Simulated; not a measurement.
# Hg6Lu2OsMn3N, r2SCAN: a self-consistent calculation at fixed positions

Program: an electronic-structure code (development build), plane waves with its own PAW datasets. The cell is a stack of two films. It was generated, and needn't be a real material.

## Input

Lengths are in Å, energies in eV and positions fractional. Keys for the starting density, mixing and convergence are left out.

```yaml
crystal:
  lattice:
    - [4.33473, 0.020198, -0.064813]
    - [0.02765, 5.886376, 0.0207]
    - [-0.147612, 0.034437, 9.747496]
  atoms:
    - { symbol: Hg, position: [0.602511, 0.468077, 0.075625] }
    - { symbol: Hg, position: [0.123855, 0.58184, 0.619899] }
    - { symbol: Hg, position: [0.107883, 0.2216, 0.244607] }
    - { symbol: Hg, position: [0.65175, 0.847873, 0.48498] }
    - { symbol: Lu, position: [0.606851, 0.355602, 0.432859] }
    - { symbol: Lu, position: [0.156289, 0.722202, 0.260284] }
    - { symbol: Hg, position: [0.63483, 0.990634, 0.116616] }
    - { symbol: Hg, position: [0.151467, 0.098034, 0.585374] }
    - { symbol: Os, position: [0.742245, 0.050874, 0.819746] }
    - { symbol: Mn, position: [0.75675, 0.552276, 0.803141] }
    - { symbol: Mn, position: [0.294276, 0.266172, 0.925583] }
    - { symbol: Mn, position: [0.239165, 0.793496, 0.926451] }
    - { symbol: "N", position: [0.277237, 0.527256, 0.808218] }
kpoints:
  mp_grid: { grid: [4, 3, 2], shift: [0.5, 0.0, 0.0] }
magnetization:
  spin_polarized: false
scf:
  occupations: { method: fermi_dirac }
  lower_state_search: "off"
hamiltonian:
  pseudopotentials: { kind: paw }
  xc: r2scan
basis:
  ecutwfc: 500
```

## Result

- Free energy: -135940.3512 eV per cell, -10456.9501 eV per atom (its zero depends on the PAW datasets)
- Energy extrapolated to zero smearing: -135940.1230 eV per cell
- Valence electrons: 236
- k-points at the start of the run: 12
- Spin: not polarised

Electrons near each atom are the smooth valence density's integral over a sphere (radii in Å: Hg 1.40, Lu 1.40, Os 1.40, Mn 1.40, N 1.02). The spheres may overlap, only waves up to 11 Å⁻¹ are summed, and the values aren't ionic charges.

| Atom | Electrons |
|---|---|
| Hg 1 | 18.86 |
| Hg 2 | 19.02 |
| Hg 3 | 18.82 |
| Hg 4 | 18.77 |
| Lu 5 | 22.86 |
| Lu 6 | 22.82 |
| Hg 7 | 18.78 |
| Hg 8 | 18.73 |
| Os 9 | 14.46 |
| Mn 10 | 14.45 |
| Mn 11 | 14.84 |
| Mn 12 | 14.44 |
| N 13 | 5.00 |

Long-wave Fourier components of the smooth valence density, as its integral over the cell times exp(-iG·r), in electrons:

| h k l | d, Å | Re | Im |
|---|---|---|---|
| 0 0 1 | 9.744 | -2.15 | -8.38 |
| 0 1 0 | 5.886 | -6.82 | -2.13 |
| 0 1 1 | 5.054 | -2.17 | -5.38 |
| 0 1 -1 | 5.022 | 4.39 | 4.39 |
| 0 0 2 | 4.872 | 7.03 | 1.00 |
| 1 0 0 | 4.333 | -7.53 | -7.77 |
| 1 0 -1 | 4.004 | -11.8 | -8.23 |
| 1 0 1 | 3.916 | -15.4 | 5.15 |
| 0 1 2 | 3.767 | 9.42 | -17.5 |
| 0 1 -2 | 3.740 | 1.05 | -0.93 |
| 1 1 0 | 3.506 | 10.1 | 13.1 |
| 1 -1 0 | 3.474 | -1.52 | -7.23 |
| 1 1 -1 | 3.320 | 2.54 | 16.9 |
| 1 -1 -1 | 3.302 | -1.30 | -3.52 |

This state isn't known to be the ground state.
